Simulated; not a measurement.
# Cl6Ag2Bi2, PBE: a self-consistent calculation at fixed positions

Program: an electronic-structure code (development build), plane waves with its own PAW datasets. The cell is a crystal's, with a point defect. It was generated, and needn't be a real material.

## Input

Lengths are in Å, energies in eV and positions fractional. Keys for the starting density, mixing and convergence are left out.

```yaml
crystal:
  lattice:
    - [6.407827, -0.026204, -0.031899]
    - [-3.226607, 5.831447, 0.070414]
    - [-0.015253, -3.818995, 6.320375]
  atoms:
    - { symbol: Cl, position: [0.54045, 0.489464, 0.797181] }
    - { symbol: Cl, position: [0.296555, 0.839981, 0.787084] }
    - { symbol: Cl, position: [0.952612, 0.257526, 0.784311] }
    - { symbol: Ag, position: [0.455606, 0.515595, 0.218594] }
    - { symbol: Cl, position: [0.691713, 0.156716, 0.208531] }
    - { symbol: Cl, position: [0.058994, 0.758313, 0.21324] }
    - { symbol: Bi, position: [0.335186, 0.678554, 0.021834] }
    - { symbol: Bi, position: [0.671778, 0.32765, 0.979934] }
    - { symbol: Cl, position: [0.131197, 0.26008, 0.395161] }
    - { symbol: Ag, position: [0.869084, 0.740044, 0.601621] }
kpoints:
  mp_grid: { grid: [4, 4, 3], shift: [0.5, 0.0, 0.0] }
magnetization:
  spin_polarized: false
scf:
  occupations: { method: fermi_dirac }
  lower_state_search: "off"
hamiltonian:
  pseudopotentials: { kind: paw }
  xc: pbe
basis:
  ecutwfc: 420
```

## Result

- Free energy: -46448.9934 eV per cell, -4644.8993 eV per atom (its zero depends on the PAW datasets)
- Energy extrapolated to zero smearing: -46448.9872 eV per cell
- Valence electrons: 110
- k-points at the start of the run: 24
- Spin: not polarised

Electrons near each atom are the smooth valence density's integral over a sphere (radii in Å: Cl 1.28, Ag 1.40, Bi 1.40). The spheres may overlap, only waves up to 11 Å⁻¹ are summed, and the values aren't ionic charges.

| Atom | Electrons |
|---|---|
| Cl 1 | 6.42 |
| Cl 2 | 6.34 |
| Cl 3 | 6.41 |
| Ag 4 | 18.28 |
| Cl 5 | 6.37 |
| Cl 6 | 6.40 |
| Bi 7 | 13.19 |
| Bi 8 | 13.14 |
| Cl 9 | 6.22 |
| Ag 10 | 17.78 |

Long-wave Fourier components of the smooth valence density, as its integral over the cell times exp(-iG·r), in electrons:

| h k l | d, Å | Re | Im |
|---|---|---|---|
| 0 0 1 | 6.356 | 17.0 | -4.87 |
| 0 1 -1 | 5.535 | -6.04 | -18.0 |
| 1 -1 0 | 5.427 | 8.42 | -3.73 |
| 1 0 0 | 5.369 | -10.8 | 4.39 |
| 0 1 0 | 5.008 | -27.3 | 11.9 |
| 1 0 -1 | 4.824 | -14.6 | -21.3 |
| 1 -1 1 | 4.812 | -11.2 | 1.06 |
| 1 -1 -1 | 3.670 | -30.3 | 11.4 |
| 0 1 -2 | 3.654 | -19.4 | -1.42 |
| 1 0 1 | 3.629 | -32.0 | 7.83 |
| 1 -2 1 | 3.329 | 18.1 | 8.08 |
| 1 1 -1 | 3.306 | 23.9 | 8.75 |
| 0 1 1 | 3.217 | -14.9 | 1.33 |
| 2 -1 0 | 3.204 | 16.0 | -5.98 |

This state isn't known to be the ground state.
